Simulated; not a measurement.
# O4Na4Cu4, PBE +U: a self-consistent calculation at fixed positions

Program: an electronic-structure code (development build), plane waves with its own PAW datasets. The cell matches entry 1527531 of the Crystallography Open Database, at 1.024 times its volume per atom.

## Input

Lengths are in Å, energies in eV and positions fractional. Keys for the starting density, mixing and convergence are left out.

```yaml
crystal:
  lattice:
    - [-4.46951381, 4.46951381, 2.35317131]
    - [4.46951381, -4.46951381, 2.35317131]
    - [4.46951381, 4.46951381, -2.35317131]
  atoms:
    - { symbol: O, position: [0.75, 0.93, 0.18] }
    - { symbol: O, position: [0.07, 0.25, 0.82] }
    - { symbol: O, position: [0.75, 0.57, 0.82] }
    - { symbol: O, position: [0.43, 0.25, 0.18] }
    - { symbol: Na, position: [0.25, 0.43, 0.18] }
    - { symbol: Na, position: [0.57, 0.75, 0.82] }
    - { symbol: Na, position: [0.25, 0.07, 0.82] }
    - { symbol: Na, position: [0.93, 0.75, 0.18] }
    - { symbol: Cu, position: [0.897, 0.1, 0.497] }
    - { symbol: Cu, position: [0.9, 0.397, 0.797] }
    - { symbol: Cu, position: [0.603, 0.4, 0.503] }
    - { symbol: Cu, position: [0.6, 0.103, 0.203] }
kpoints:
  mp_grid: { grid: [4, 4, 3], shift: [0.5, 0.5, 0.0] }
magnetization:
  spin_polarized: true
scf:
  occupations: { method: fermi_dirac }
hamiltonian:
  pseudopotentials: { kind: paw }
  xc: pbe
  hubbard:
    projectors: all-electron-ortho-atomic
    sites: [{ species: Cu, l: d, u_eff: 6.2 }]
basis:
  ecutwfc: 420
```

## Result

- Free energy: -34713.6112 eV per cell, -2892.8009 eV per atom (its zero depends on the PAW datasets)
- Energy extrapolated to zero smearing: -34713.6111 eV per cell
- Valence electrons: 136
- k-points at the start of the run: 24
- Spin: collinear, with every site's spin moment under 0.01 μB

Electrons near each atom are the smooth valence density's integral over a sphere (radii in Å: O 0.95, Na 1.40, Cu 1.40). The spheres may overlap, only waves up to 11 Å⁻¹ are summed, and the values aren't ionic charges.

| Atom | Electrons |
|---|---|
| O 1 | 5.57 |
| O 2 | 5.57 |
| O 3 | 5.57 |
| O 4 | 5.57 |
| Na 5 | 8.49 |
| Na 6 | 8.49 |
| Na 7 | 8.49 |
| Na 8 | 8.49 |
| Cu 9 | 18.53 |
| Cu 10 | 18.53 |
| Cu 11 | 18.53 |
| Cu 12 | 18.53 |

Long-wave Fourier components of the smooth valence density, as the integral over the cell of the density times exp(-iG·r), in electrons:

| h k l | d, Å | Re | Im |
|---|---|---|---|
| 0 0 1 | 6.321 | -1.27 | 0.00 |
| 1 -1 0 | 6.321 | -1.27 | 0.00 |
| 1 -1 1 | 4.470 | -9.84 | 0.00 |
| 1 -1 -1 | 4.470 | -9.84 | 0.00 |
| 0 1 0 | 4.164 | 0.00 | -36.6 |
| 0 1 -1 | 4.164 | 0.00 | 36.6 |
| 1 0 0 | 4.164 | 0.00 | 36.6 |
| 1 0 -1 | 4.164 | 0.00 | -36.6 |
| 0 0 2 | 3.160 | -24.2 | 0.00 |
| 2 -2 0 | 3.160 | -24.2 | 0.00 |
| 0 1 1 | 3.047 | 0.00 | -6.10 |
| 0 1 -2 | 3.047 | 0.00 | 4.95 |
| 1 0 1 | 3.047 | 0.00 | 4.95 |
| 1 0 -2 | 3.047 | 0.00 | -6.10 |

This state isn't known to be the ground state.
